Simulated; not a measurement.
# Ba2O6MnW, r2SCAN: a self-consistent calculation at fixed positions

Program: an electronic-structure code (development build), plane waves with its own PAW datasets. The cell is a slab in vacuum. It was generated, and needn't be a real material.

## Input

Lengths are in Å, energies in eV and positions fractional. Keys for the starting density, mixing and convergence are left out.

```yaml
crystal:
  lattice:
    - [6.01497, 0.0, 0.0]
    - [-3.152223, 9.526498, 0.0]
    - [0.0, 0.0, 10.36304]
  atoms:
    - { symbol: Ba, position: [0.08126, 0.531141, 0.132971] }
    - { symbol: Ba, position: [0.68815, 0.778965, 0.03592] }
    - { symbol: O, position: [0.191438, 0.804475, 0.030205] }
    - { symbol: O, position: [0.162133, 0.309484, 0.029951] }
    - { symbol: O, position: [0.565572, 0.546685, 0.139466] }
    - { symbol: O, position: [0.579048, 0.04855, 0.143545] }
    - { symbol: O, position: [0.724314, 0.314011, 0.025523] }
    - { symbol: O, position: [0.063129, 0.045313, 0.112822] }
    - { symbol: Mn, position: [0.896149, 0.147487, 0.096406] }
    - { symbol: W, position: [0.280004, 0.915969, 0.229376] }
kpoints:
  mp_grid: { grid: [3, 2, 1], shift: [0.0, 0.5, 0.0] }
magnetization:
  spin_polarized: false
scf:
  occupations: { method: fermi_dirac, width: 0.023 }
  lower_state_search: "off"
hamiltonian:
  pseudopotentials: { kind: paw }
  xc: r2scan
basis:
  ecutwfc: 500
```

## Result

- Free energy: -29627.4326 eV per cell, -2962.7433 eV per atom (its zero depends on the PAW datasets)
- Energy extrapolated to zero smearing: -29627.4159 eV per cell
- Valence electrons: 85
- k-points at the start of the run: 3
- Spin: not polarised

Electrons near each atom are the smooth valence density's integral over a sphere (radii in Å: Ba 1.40, O 0.95, Mn 1.40, W 1.40). The spheres may overlap, only waves up to 11 Å⁻¹ are summed, and the values aren't ionic charges.

| Atom | Electrons |
|---|---|
| Ba 1 | 7.32 |
| Ba 2 | 7.35 |
| O 3 | 5.46 |
| O 4 | 5.37 |
| O 5 | 5.44 |
| O 6 | 5.55 |
| O 7 | 5.29 |
| O 8 | 5.63 |
| Mn 9 | 15.23 |
| W 10 | 11.86 |

Long-wave Fourier components of the smooth valence density, as the integral over the cell of the density times exp(-iG·r), in electrons:

| h k l | d, Å | Re | Im |
|---|---|---|---|
| 0 0 1 | 10.363 | 57.9 | -45.9 |
| 0 1 0 | 9.527 | 15.7 | -2.11 |
| 0 1 1 | 7.013 | 6.86 | -19.0 |
| 0 1 -1 | 7.013 | 5.06 | 6.39 |
| 1 -1 0 | 5.761 | -8.10 | 7.93 |
| 1 0 0 | 5.710 | 10.6 | -1.89 |
| 0 0 2 | 5.181 | 13.6 | -46.7 |
| 1 -1 1 | 5.035 | 0.18 | 18.9 |
| 1 -1 -1 | 5.035 | -2.31 | 4.11 |
| 1 0 1 | 5.001 | 5.33 | 2.18 |
| 1 0 -1 | 5.001 | 16.2 | 9.05 |
| 0 2 0 | 4.763 | 2.93 | -1.13 |
| 0 1 2 | 4.552 | -12.7 | -15.8 |
| 0 1 -2 | 4.552 | 1.20 | 0.06 |

This state isn't known to be the ground state. Spin polarisation was switched off, and a magnetic state may lie much lower.
